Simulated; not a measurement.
# Ca4Tl4, r2SCAN: a self-consistent calculation at fixed positions

Program: an electronic-structure code (development build), plane waves with its own PAW datasets. The cell is disordered. It was generated, and needn't be a real material.

## Input

Lengths are in Å, energies in eV and positions fractional. Keys for the starting density, mixing and convergence are left out.

```yaml
crystal:
  lattice:
    - [5.515737, 1.30446, 0.962471]
    - [0.727472, 6.390153, -1.166162]
    - [0.423038, 0.138123, 6.78779]
  atoms:
    - { symbol: Ca, position: [0.126961, 0.477689, 0.431746] }
    - { symbol: Ca, position: [0.995427, 0.00769, 0.758388] }
    - { symbol: Ca, position: [0.397455, 0.132846, 0.976373] }
    - { symbol: Ca, position: [0.016633, 0.946131, 0.267701] }
    - { symbol: Tl, position: [0.089329, 0.57051, 0.899193] }
    - { symbol: Tl, position: [0.491313, 0.91103, 0.418588] }
    - { symbol: Tl, position: [0.582346, 0.474349, 0.600102] }
    - { symbol: Tl, position: [0.557346, 0.61115, 0.032816] }
kpoints:
  mp_grid: { grid: [4, 3, 3], shift: [0.0, 0.0, 0.0] }
magnetization:
  spin_polarized: false
scf:
  occupations: { method: fermi_dirac, width: 0.0995 }
  lower_state_search: "off"
hamiltonian:
  pseudopotentials: { kind: paw }
  xc: r2scan
basis:
  ecutwfc: 500
```

## Result

- Free energy: -53120.4689 eV per cell, -6640.0586 eV per atom (its zero depends on the PAW datasets)
- Energy extrapolated to zero smearing: -53120.3789 eV per cell
- Valence electrons: 92
- k-points at the start of the run: 19
- Spin: not polarised

Electrons near each atom are the smooth valence density's integral over a sphere (radii in Å: Ca 1.40, Tl 1.40). The spheres may overlap, only waves up to 11 Å⁻¹ are summed, and the values aren't ionic charges.

| Atom | Electrons |
|---|---|
| Ca 1 | 8.45 |
| Ca 2 | 8.47 |
| Ca 3 | 8.45 |
| Ca 4 | 8.53 |
| Tl 5 | 11.48 |
| Tl 6 | 11.41 |
| Tl 7 | 11.39 |
| Tl 8 | 11.41 |

Long-wave Fourier components of the smooth valence density, as the integral over the cell of the density times exp(-iG·r), in electrons:

| h k l | d, Å | Re | Im |
|---|---|---|---|
| 0 0 1 | 6.429 | 1.28 | 3.13 |
| 0 1 0 | 6.060 | -6.38 | 10.9 |
| 1 0 0 | 5.245 | -5.39 | -8.24 |
| 0 1 -1 | 5.048 | -8.56 | 11.3 |
| 1 1 0 | 4.895 | 2.24 | -1.94 |
| 1 0 1 | 4.814 | 0.46 | -0.12 |
| 1 1 1 | 4.058 | -5.61 | 9.04 |
| 0 1 1 | 3.965 | 2.49 | -7.05 |
| 1 1 -1 | 3.749 | 1.44 | -3.21 |
| 1 0 -1 | 3.582 | 3.22 | -6.18 |
| 1 -1 1 | 3.535 | 9.37 | -3.39 |
| 1 -1 0 | 3.422 | 6.20 | -1.01 |
| 0 0 2 | 3.214 | 13.3 | 11.3 |
| 1 0 2 | 3.188 | -10.6 | 8.60 |

This state isn't known to be the ground state.
